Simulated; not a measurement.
# NaMnO2, r2SCANh: a self-consistent calculation at fixed positions

Program: an electronic-structure code (development build), plane waves with its own PAW datasets. The cell is a known structure type with other elements put in, at an estimated volume. It was generated, and needn't be a real material.

## Input

Lengths are in Å, energies in eV and positions fractional. Keys for the starting density, mixing and convergence are left out.

```yaml
crystal:
  lattice:
    - [0.81692191, -2.91310677, 0.0]
    - [0.0, 1.57109355, -2.58557559]
    - [4.78557193, 2.91310677, 0.0]
  atoms:
    - { symbol: Na, position: [0.0, 0.0, 0.0] }
    - { symbol: Mn, position: [0.5, 0.5, 0.5], spin: 4.5 }
    - { symbol: O, position: [0.222, 0.778, 0.666] }
    - { symbol: O, position: [0.778, 0.222, 0.334] }
kpoints:
  mp_grid: { grid: [4, 4, 2], shift: [0, 0, 0] }
magnetization:
  spin_polarized: true
scf:
  occupations: { method: fermi_dirac }
hamiltonian:
  pseudopotentials: { kind: paw }
  xc: r2scanh
basis:
  ecutwfc: 500
```

## Result

The hybrid ran on the mesh above. Its free energy and density were then corrected to a 7×7×4 mesh, by adding the change that an r2SCAN run showed between the two meshes.

- Free energy: -6530.8047 eV per cell, -1632.7012 eV per atom (its zero depends on the PAW datasets)
- Valence electrons: 36
- k-points at the start of the run: 14
- Spin: collinear
- Total spin moment of the cell: about 4.0 μB

Electrons near each atom are the smooth valence density's integral over a sphere (radii in Å: Na 1.40, Mn 1.40, O 0.95). The spheres may overlap, only waves up to 11 Å⁻¹ are summed, and the values aren't ionic charges. The spin moments are the program's own, from other spheres that don't overlap.

| Atom | Electrons | Spin moment, μB |
|---|---|---|
| Na 1 | 8.39 | 0.01 |
| Mn 2 | 15.37 | 3.41 |
| O 3 | 5.81 | 0.03 |
| O 4 | 5.81 | 0.03 |

Long-wave Fourier components of the smooth valence density, as the integral over the cell of the density times exp(-iG·r), in electrons:

| h k l | d, Å | Re | Im |
|---|---|---|---|
| 0 0 1 | 5.323 | -10.7 | 0.00 |
| 0 0 2 | 2.662 | 11.6 | 0.00 |
| 1 0 0 | 2.586 | -1.65 | 0.00 |
| 0 1 0 | 2.586 | -1.65 | 0.00 |
| 1 -1 -1 | 2.586 | -1.63 | 0.00 |
| 0 1 1 | 2.490 | 7.78 | 0.00 |
| 1 -1 0 | 2.490 | 7.78 | 0.00 |
| 1 0 -1 | 2.490 | 7.78 | 0.00 |
| 1 0 1 | 2.191 | 19.2 | 0.00 |
| 1 -1 -2 | 2.191 | 19.1 | 0.00 |
| 0 1 -1 | 2.191 | 19.2 | 0.00 |
| 0 1 2 | 2.026 | 2.54 | 0.00 |
| 1 0 -2 | 2.026 | 2.54 | 0.00 |
| 1 -1 1 | 2.026 | 2.52 | 0.00 |

This state isn't known to be the ground state. The atoms' spin moments are those before the correction to the finer mesh.
